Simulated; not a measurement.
# Ta2O5, PBE: a self-consistent calculation at fixed positions

Program: an electronic-structure code (development build), plane waves with its own PAW datasets. The cell is strained, with displaced atoms. It was generated, and needn't be a real material.

## Input

Lengths are in Å, energies in eV and positions fractional. Keys for the starting density, mixing and convergence are left out.

```yaml
crystal:
  lattice:
    - [2.65315877, 2.32596378, -0.05398717]
    - [2.72816448, -2.40936695, 0.04743074]
    - [1.88982246, 0.09082897, -5.55888603]
  atoms:
    - { symbol: Ta, position: [0.19874533, 0.18486406, 0.755108] }
    - { symbol: Ta, position: [0.79551816, 0.78235639, 0.27877397] }
    - { symbol: O, position: [0.36236424, 0.0286598, 0.06876348] }
    - { symbol: O, position: [0.96429014, 0.67103649, 0.93592453] }
    - { symbol: O, position: [0.77627707, 0.39817912, 0.68518002] }
    - { symbol: O, position: [0.58077248, 0.23851027, 0.32303056] }
    - { symbol: O, position: [0.20678415, 0.80330141, 0.50184577] }
kpoints:
  mp_grid: { grid: [5, 5, 3], shift: [0.5, 0.0, 0.5] }
magnetization:
  spin_polarized: false
scf:
  occupations: { method: fermi_dirac }
  lower_state_search: "off"
hamiltonian:
  pseudopotentials: { kind: paw }
  xc: pbe
basis:
  ecutwfc: 420
```

## Result

- Free energy: -22703.0377 eV per cell, -3243.2911 eV per atom (its zero depends on the PAW datasets)
- Energy extrapolated to zero smearing: -22703.0363 eV per cell
- Valence electrons: 56
- k-points at the start of the run: 38
- Spin: not polarised

Electrons near each atom are the smooth valence density's integral over a sphere (radii in Å: Ta 1.40, O 0.95). The spheres may overlap, only waves up to 11 Å⁻¹ are summed, and the values aren't ionic charges.

| Atom | Electrons |
|---|---|
| Ta 1 | 11.96 |
| Ta 2 | 11.70 |
| O 3 | 5.75 |
| O 4 | 5.76 |
| O 5 | 5.96 |
| O 6 | 5.87 |
| O 7 | 5.76 |

Long-wave Fourier components of the smooth valence density, as its integral over the cell times exp(-iG·r), in electrons:

| h k l | d, Å | Re | Im |
|---|---|---|---|
| 0 0 1 | 5.553 | -1.47 | 0.19 |
| 0 1 0 | 3.542 | 5.09 | 0.72 |
| 1 0 0 | 3.392 | 3.80 | -0.13 |
| 0 1 1 | 3.289 | 11.3 | -4.84 |
| 1 0 1 | 3.277 | 10.6 | 5.77 |
| 0 0 2 | 2.776 | -6.79 | 2.49 |
| 0 1 -1 | 2.755 | -6.06 | 5.32 |
| 1 1 1 | 2.663 | 0.30 | 1.13 |
| 1 0 -1 | 2.621 | -5.61 | -8.47 |
| 1 1 0 | 2.545 | -6.62 | -0.79 |
| 1 0 2 | 2.468 | -2.45 | -6.78 |
| 0 1 2 | 2.425 | -1.50 | 8.32 |
| 1 -1 0 | 2.365 | -1.26 | -15.5 |
| 1 1 2 | 2.280 | -4.10 | 0.14 |

This state isn't known to be the ground state.
